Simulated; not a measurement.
# La2Os4, a composed functional: a self-consistent calculation at fixed positions

Program: an electronic-structure code (development build), plane waves with its own PAW datasets. The cell is strained, with displaced atoms. It was generated, and needn't be a real material.

## Input

Lengths are in Å, energies in eV and positions fractional. Keys for the starting density, mixing and convergence are left out.

```yaml
crystal:
  lattice:
    - [-0.012413, 3.79071, 3.890968]
    - [3.878936, -0.007398, 3.885952]
    - [3.864206, 3.770965, 0.007332]
  atoms:
    - { symbol: La, position: [0.989374, 0.0021, 0.997265] }
    - { symbol: La, position: [0.248294, 0.249833, 0.250858] }
    - { symbol: Os, position: [0.652653, 0.595499, 0.614868] }
    - { symbol: Os, position: [0.113595, 0.621895, 0.648492] }
    - { symbol: Os, position: [0.636816, 0.602236, 0.093193] }
    - { symbol: Os, position: [0.650889, 0.092316, 0.632324] }
kpoints:
  mp_grid: { grid: [4, 4, 4], shift: [0.5, 0.0, 0.5] }
magnetization:
  spin_polarized: false
scf:
  occupations: { method: fermi_dirac, width: 0.1408 }
  lower_state_search: "off"
hamiltonian:
  pseudopotentials: { kind: paw }
  xc: { exchange: r2scan, correlation: pbesol }
basis:
  ecutwfc: 500
```

## Result

- Free energy: -58191.4437 eV per cell, -9698.5740 eV per atom (its zero depends on the PAW datasets)
- Energy extrapolated to zero smearing: -58191.2490 eV per cell
- Valence electrons: 86
- k-points at the start of the run: 32
- Spin: not polarised

Electrons near each atom are the smooth valence density's integral over a sphere (radii in Å: La 1.40, Os 1.40). The spheres may overlap, only waves up to 11 Å⁻¹ are summed, and the values aren't ionic charges.

| Atom | Electrons |
|---|---|
| La 1 | 8.45 |
| La 2 | 8.42 |
| Os 3 | 15.02 |
| Os 4 | 15.05 |
| Os 5 | 15.06 |
| Os 6 | 15.03 |

Long-wave Fourier components of the smooth valence density, as its integral over the cell times exp(-iG·r), in electrons:

| h k l | d, Å | Re | Im |
|---|---|---|---|
| 1 0 0 | 4.458 | -6.13 | 15.0 |
| 0 1 0 | 4.450 | -11.8 | 9.22 |
| 1 1 1 | 4.439 | -9.23 | -11.0 |
| 0 0 1 | 4.427 | -7.86 | 13.6 |
| 1 1 0 | 3.885 | -0.61 | 0.21 |
| 0 1 1 | 3.878 | -4.26 | -0.32 |
| 1 0 1 | 3.784 | -4.11 | 0.63 |
| 1 2 1 | 2.745 | 6.36 | -0.63 |
| 1 0 -1 | 2.744 | 6.83 | -2.22 |
| 1 -1 0 | 2.718 | 6.25 | -1.80 |
| 2 1 1 | 2.715 | 6.17 | 1.38 |
| 0 1 -1 | 2.706 | 6.48 | 0.71 |
| 1 1 2 | 2.699 | 7.10 | -6.60 |
| 2 1 0 | 2.340 | 11.1 | 12.6 |

This state isn't known to be the ground state.
